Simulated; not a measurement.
# CrF6Tm2Tb, r2SCAN: a self-consistent calculation at fixed positions

Program: an electronic-structure code (development build), plane waves with its own PAW datasets. The cell is a known structure type with other elements put in, then strained and with its atoms displaced. It was generated, and needn't be a real material.

## Input

Lengths are in Å, energies in eV and positions fractional. Keys for the starting density, mixing and convergence are left out.

```yaml
crystal:
  lattice:
    - [0.001316, 3.966317, 3.962694]
    - [3.971524, -0.004065, 3.968075]
    - [3.970349, 3.970522, -0.00289]
  atoms:
    - { symbol: Cr, position: [0.005007, 0.998018, 0.001204] }
    - { symbol: F, position: [0.759293, 0.222892, 0.237436] }
    - { symbol: F, position: [0.237935, 0.764626, 0.225587] }
    - { symbol: F, position: [0.225395, 0.765235, 0.765868] }
    - { symbol: F, position: [0.767337, 0.220432, 0.777299] }
    - { symbol: F, position: [0.226258, 0.230857, 0.76549] }
    - { symbol: F, position: [0.747833, 0.771813, 0.233519] }
    - { symbol: Tm, position: [0.247305, 0.2414, 0.258908] }
    - { symbol: Tm, position: [0.749803, 0.743554, 0.760862] }
    - { symbol: Tb, position: [0.506809, 0.494344, 0.498641] }
kpoints:
  mp_grid: { grid: [4, 4, 4], shift: [0.0, 0.0, 0.0] }
magnetization:
  spin_polarized: false
scf:
  occupations: { method: fermi_dirac, width: 0.0359 }
  lower_state_search: standard
hamiltonian:
  pseudopotentials: { kind: paw }
  xc: r2scan
basis:
  ecutwfc: 500
```

## Result

- Free energy: -44040.4531 eV per cell, -4404.0453 eV per atom (its zero depends on the PAW datasets)
- Energy extrapolated to zero smearing: -44040.3901 eV per cell
- Valence electrons: 121
- k-points at the start of the run: 36
- Spin: not polarised

Electrons near each atom are the smooth valence density's integral over a sphere (radii in Å: Cr 1.40, F 0.96, Tm 1.40, Tb 1.40). The spheres may overlap, only waves up to 11 Å⁻¹ are summed, and the values aren't ionic charges.

| Atom | Electrons |
|---|---|
| Cr 1 | 15.62 |
| F 2 | 6.85 |
| F 3 | 6.85 |
| F 4 | 6.84 |
| F 5 | 6.84 |
| F 6 | 6.86 |
| F 7 | 6.84 |
| Tm 8 | 20.94 |
| Tm 9 | 20.94 |
| Tb 10 | 17.54 |

Long-wave Fourier components of the smooth valence density, as its integral over the cell times exp(-iG·r), in electrons:

| h k l | d, Å | Re | Im |
|---|---|---|---|
| 0 1 0 | 4.587 | 1.91 | -0.24 |
| 0 0 1 | 4.585 | 1.28 | -0.27 |
| 1 1 1 | 4.581 | -0.06 | -0.10 |
| 1 0 0 | 4.579 | 0.30 | 0.39 |
| 1 0 1 | 3.970 | 1.23 | 2.79 |
| 0 1 1 | 3.970 | 1.14 | 1.30 |
| 1 1 0 | 3.967 | 1.12 | -1.83 |
| 0 1 -1 | 2.809 | 41.1 | 3.90 |
| 1 1 2 | 2.808 | 41.0 | -2.25 |
| 1 -1 0 | 2.807 | 41.0 | -0.97 |
| 1 2 1 | 2.807 | 41.1 | 0.44 |
| 1 0 -1 | 2.805 | 40.8 | -0.09 |
| 2 1 1 | 2.803 | 40.8 | -1.28 |
| 1 -1 1 | 2.396 | -2.02 | 0.64 |

This state isn't known to be the ground state.
